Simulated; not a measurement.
# Dy2Sb4Ag2, PBE: a self-consistent calculation at fixed positions

Program: an electronic-structure code (development build), plane waves with its own PAW datasets. The cell matches entry 1509300 of the Crystallography Open Database, at 0.995 times its volume per atom.

## Input

Lengths are in Å, energies in eV and positions fractional. Keys for the starting density, mixing and convergence are left out.

```yaml
crystal:
  lattice:
    - [4.258516, 0.0, 0.0]
    - [0.0, 4.258516, 0.0]
    - [0.0, 0.0, 10.437139]
  atoms:
    - { symbol: Dy, position: [0.25, 0.25, 0.2651] }
    - { symbol: Dy, position: [0.75, 0.75, 0.7349] }
    - { symbol: Sb, position: [0.25, 0.25, 0.8148] }
    - { symbol: Sb, position: [0.75, 0.75, 0.1852] }
    - { symbol: Ag, position: [0.75, 0.25, 0.0] }
    - { symbol: Ag, position: [0.25, 0.75, 0.0] }
    - { symbol: Sb, position: [0.75, 0.25, 0.5] }
    - { symbol: Sb, position: [0.25, 0.75, 0.5] }
kpoints:
  mp_grid: { grid: [4, 4, 2], shift: [0.0, 0.0, 0.0] }
magnetization:
  spin_polarized: false
scf:
  occupations: { method: fermi_dirac }
  lower_state_search: "off"
hamiltonian:
  pseudopotentials: { kind: paw }
  xc: pbe
basis:
  ecutwfc: 420
```

## Result

- Free energy: -62327.5628 eV per cell, -7790.9453 eV per atom (its zero depends on the PAW datasets)
- Energy extrapolated to zero smearing: -62326.8059 eV per cell
- Valence electrons: 138
- k-points at the start of the run: 12
- Spin: not polarised

Electrons near each atom are the smooth valence density's integral over a sphere (radii in Å: Dy 1.40, Sb 1.40, Ag 1.40). The spheres may overlap, only waves up to 11 Å⁻¹ are summed, and the values aren't ionic charges.

| Atom | Electrons |
|---|---|
| Dy 1 | 17.93 |
| Dy 2 | 17.93 |
| Sb 3 | 13.23 |
| Sb 4 | 13.23 |
| Ag 5 | 18.10 |
| Ag 6 | 18.10 |
| Sb 7 | 13.16 |
| Sb 8 | 13.16 |

Long-wave Fourier components of the smooth valence density, as its integral over the cell times exp(-iG·r), in electrons:

| h k l | d, Å | Re | Im |
|---|---|---|---|
| 0 0 1 | 10.437 | 15.8 | 0.00 |
| 0 0 2 | 5.219 | 7.59 | 0.00 |
| 0 1 1 | 3.943 | -9.84 | 0.00 |
| 0 1 -1 | 3.943 | 9.84 | 0.00 |
| 1 0 1 | 3.943 | -9.84 | 0.00 |
| 1 0 -1 | 3.943 | 9.84 | 0.00 |
| 0 0 3 | 3.479 | -2.83 | 0.00 |
| 0 1 2 | 3.299 | 19.0 | 0.00 |
| 0 1 -2 | 3.299 | -19.0 | 0.00 |
| 1 0 2 | 3.299 | 19.0 | 0.00 |
| 1 0 -2 | 3.299 | -19.0 | 0.00 |
| 1 1 0 | 3.011 | 0.07 | 0.00 |
| 1 -1 0 | 3.011 | -0.07 | 0.00 |
| 1 1 1 | 2.893 | 2.88 | 0.00 |

This state isn't known to be the ground state.
